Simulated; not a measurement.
# Ga3Zr2, r2SCAN: a self-consistent calculation at fixed positions

Program: an electronic-structure code (development build), plane waves with its own PAW datasets. The cell is a crystal's, with a point defect. It was generated, and needn't be a real material.

## Input

Lengths are in Å, energies in eV and positions fractional. Keys for the starting density, mixing and convergence are left out.

```yaml
crystal:
  lattice:
    - [-0.051277, 4.14807, 0.011074]
    - [6.643987, -2.156805, 0.198041]
    - [-0.130193, -0.011431, -4.169678]
  atoms:
    - { symbol: Ga, position: [0.968732, 0.977835, 0.008729] }
    - { symbol: Ga, position: [0.175905, 0.352216, 0.460857] }
    - { symbol: Ga, position: [0.49097, 0.014347, 0.464929] }
    - { symbol: Zr, position: [0.336587, 0.681425, 0.015426] }
    - { symbol: Zr, position: [0.67394, 0.307916, 0.043141] }
kpoints:
  mp_grid: { grid: [5, 3, 4], shift: [0.0, 0.5, 0.5] }
magnetization:
  spin_polarized: false
scf:
  occupations: { method: gaussian, width: 0.0147 }
  lower_state_search: "off"
hamiltonian:
  pseudopotentials: { kind: paw }
  xc: r2scan
basis:
  ecutwfc: 500
```

## Result

- Free energy: -19761.5313 eV per cell, -3952.3063 eV per atom (its zero depends on the PAW datasets)
- Energy extrapolated to zero smearing: -19761.5313 eV per cell
- Valence electrons: 63
- k-points at the start of the run: 30
- Spin: not polarised

Electrons near each atom are the smooth valence density's integral over a sphere (radii in Å: Ga 1.40, Zr 1.40). The spheres may overlap, only waves up to 11 Å⁻¹ are summed, and the values aren't ionic charges.

| Atom | Electrons |
|---|---|
| Ga 1 | 11.99 |
| Ga 2 | 12.10 |
| Ga 3 | 12.06 |
| Zr 4 | 9.83 |
| Zr 5 | 10.00 |

Long-wave Fourier components of the smooth valence density, as its integral over the cell times exp(-iG·r), in electrons:

| h k l | d, Å | Re | Im |
|---|---|---|---|
| 0 1 0 | 6.607 | 8.63 | -9.22 |
| 0 0 1 | 4.164 | 5.63 | -8.45 |
| 1 -1 0 | 3.986 | -4.77 | 8.97 |
| 1 0 0 | 3.929 | -2.99 | -7.49 |
| 0 1 -1 | 3.626 | 3.86 | 10.3 |
| 0 1 1 | 3.428 | -2.36 | 9.43 |
| 0 2 0 | 3.304 | 6.73 | 9.63 |
| 1 -2 0 | 3.058 | 2.50 | -5.78 |
| 1 1 0 | 2.982 | 1.89 | 4.95 |
| 1 -1 1 | 2.897 | 7.95 | -3.42 |
| 1 0 -1 | 2.893 | 9.28 | 8.42 |
| 1 -1 -1 | 2.861 | 5.88 | -7.05 |
| 1 0 1 | 2.823 | 7.06 | 11.2 |
| 0 2 -1 | 2.670 | -6.87 | -4.27 |

This state isn't known to be the ground state.
